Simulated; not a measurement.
# Pb3Pu, a composed functional: a self-consistent calculation at fixed positions

Program: an electronic-structure code (development build), plane waves with its own PAW datasets. The cell matches entry 1537741 of the Crystallography Open Database, at 1.006 times its volume per atom.

## Input

Lengths are in Å, energies in eV and positions fractional. Keys for the starting density, mixing and convergence are left out.

```yaml
crystal:
  lattice:
    - [4.81820027, 0.0, 0.0]
    - [0.0, 4.81820027, 0.0]
    - [0.0, 0.0, 4.81820027]
  atoms:
    - { symbol: Pb, position: [0.0, 0.5, 0.5] }
    - { symbol: Pb, position: [0.5, 0.0, 0.5] }
    - { symbol: Pb, position: [0.5, 0.5, 0.0] }
    - { symbol: Pu, position: [0.0, 0.0, 0.0] }
kpoints:
  mp_grid: { grid: [4, 4, 4], shift: [0.5, 0.5, 0.5] }
magnetization:
  spin_polarized: false
scf:
  occupations: { method: gaussian, width: 0.0207 }
  lower_state_search: "off"
hamiltonian:
  pseudopotentials: { kind: paw }
  xc: { exchange: { pbe: 0.46, slater: 0.54 }, correlation: lda }
basis:
  ecutwfc: 420
```

## Result

- Free energy: -50268.5393 eV per cell, -12567.1348 eV per atom (its zero depends on the PAW datasets)
- Energy extrapolated to zero smearing: -50268.5348 eV per cell
- Valence electrons: 58
- k-points at the start of the run: 4
- Spin: not polarised

Electrons near each atom are the smooth valence density's integral over a sphere (radii in Å: Pb 1.40, Pu 1.40). The spheres may overlap, only waves up to 11 Å⁻¹ are summed, and the values aren't ionic charges.

| Atom | Electrons |
|---|---|
| Pb 1 | 12.11 |
| Pb 2 | 12.11 |
| Pb 3 | 12.11 |
| Pu 4 | 13.22 |

Long-wave Fourier components of the smooth valence density, as the integral over the cell of the density times exp(-iG·r), in electrons:

| h k l | d, Å | Re | Im |
|---|---|---|---|
| 0 0 1 | 4.818 | 0.82 | 0.00 |
| 0 1 0 | 4.818 | 0.82 | 0.00 |
| 1 0 0 | 4.818 | 0.82 | 0.00 |
| 0 1 1 | 3.407 | 0.07 | 0.00 |
| 0 1 -1 | 3.407 | 0.07 | 0.00 |
| 1 0 1 | 3.407 | 0.07 | 0.00 |
| 1 0 -1 | 3.407 | 0.07 | 0.00 |
| 1 1 0 | 3.407 | 0.07 | 0.00 |
| 1 -1 0 | 3.407 | 0.07 | 0.00 |
| 1 1 1 | 2.782 | 27.3 | 0.00 |
| 1 1 -1 | 2.782 | 27.3 | 0.00 |
| 1 -1 1 | 2.782 | 27.3 | 0.00 |
| 1 -1 -1 | 2.782 | 27.3 | 0.00 |
| 0 0 2 | 2.409 | 22.4 | 0.00 |

This state isn't known to be the ground state.
